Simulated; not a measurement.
# Lu3Os2O10, PBE: a self-consistent calculation at fixed positions

Program: an electronic-structure code (development build), plane waves with its own PAW datasets. The cell is a known structure type with other elements put in, then strained and with its atoms displaced. It was generated, and needn't be a real material.

## Input

Lengths are in Å, energies in eV and positions fractional. Keys for the starting density, mixing and convergence are left out.

```yaml
crystal:
  lattice:
    - [3.794481, 3.749855, -0.060762]
    - [3.782293, -3.737747, -0.019712]
    - [2.963355, 0.036975, -5.982344]
  atoms:
    - { symbol: Lu, position: [0.511015, 0.501175, 0.991415] }
    - { symbol: Lu, position: [0.238514, 0.754501, 0.50579] }
    - { symbol: Lu, position: [0.743785, 0.243859, 0.506851] }
    - { symbol: Os, position: [0.137841, 0.131819, 0.826085] }
    - { symbol: Os, position: [0.872164, 0.864722, 0.177747] }
    - { symbol: O, position: [0.859367, 0.864285, 0.892407] }
    - { symbol: O, position: [0.148863, 0.145683, 0.09808] }
    - { symbol: O, position: [0.374804, 0.901594, 0.794346] }
    - { symbol: O, position: [0.098931, 0.629278, 0.209944] }
    - { symbol: O, position: [0.634405, 0.104643, 0.205834] }
    - { symbol: O, position: [0.902513, 0.381809, 0.791553] }
    - { symbol: O, position: [0.404819, 0.40542, 0.705753] }
    - { symbol: O, position: [0.60394, 0.588544, 0.280285] }
    - { symbol: O, position: [0.172065, 0.163742, 0.541239] }
    - { symbol: O, position: [0.830656, 0.823739, 0.470226] }
kpoints:
  mp_grid: { grid: [4, 4, 3], shift: [0.5, 0.5, 0.0] }
magnetization:
  spin_polarized: false
scf:
  occupations: { method: fermi_dirac }
  lower_state_search: "off"
hamiltonian:
  pseudopotentials: { kind: paw }
  xc: pbe
basis:
  ecutwfc: 420
```

## Result

- Free energy: -72645.7934 eV per cell, -4843.0529 eV per atom (its zero depends on the PAW datasets)
- Energy extrapolated to zero smearing: -72645.7229 eV per cell
- Valence electrons: 167
- k-points at the start of the run: 24
- Spin: not polarised

Electrons near each atom are the smooth valence density's integral over a sphere (radii in Å: Lu 1.40, Os 1.40, O 0.95). The spheres may overlap, only waves up to 11 Å⁻¹ are summed, and the values aren't ionic charges.

| Atom | Electrons |
|---|---|
| Lu 1 | 22.80 |
| Lu 2 | 22.84 |
| Lu 3 | 22.85 |
| Os 4 | 17.32 |
| Os 5 | 17.15 |
| O 6 | 5.84 |
| O 7 | 5.87 |
| O 8 | 5.86 |
| O 9 | 5.86 |
| O 10 | 5.81 |
| O 11 | 5.81 |
| O 12 | 5.91 |
| O 13 | 5.86 |
| O 14 | 5.87 |
| O 15 | 5.85 |

Long-wave Fourier components of the smooth valence density, as its integral over the cell times exp(-iG·r), in electrons:

| h k l | d, Å | Re | Im |
|---|---|---|---|
| 0 0 1 | 5.950 | -8.78 | 3.34 |
| 0 1 0 | 5.020 | 1.00 | 0.24 |
| 1 0 0 | 5.010 | 0.91 | 1.21 |
| 1 0 1 | 4.712 | 8.96 | -0.53 |
| 0 1 1 | 4.670 | 8.24 | -0.61 |
| 1 1 1 | 3.758 | 6.84 | -2.89 |
| 1 -1 0 | 3.744 | 12.6 | -5.13 |
| 1 1 0 | 3.377 | 46.2 | 0.91 |
| 0 1 -1 | 3.333 | -27.3 | 0.05 |
| 1 0 -1 | 3.312 | -27.2 | 2.12 |
| 1 -1 1 | 3.184 | 52.2 | 0.71 |
| 1 -1 -1 | 3.153 | 52.7 | 0.99 |
| 1 0 2 | 3.061 | -13.8 | -1.01 |
| 0 1 2 | 3.036 | -12.9 | -1.71 |

This state isn't known to be the ground state.
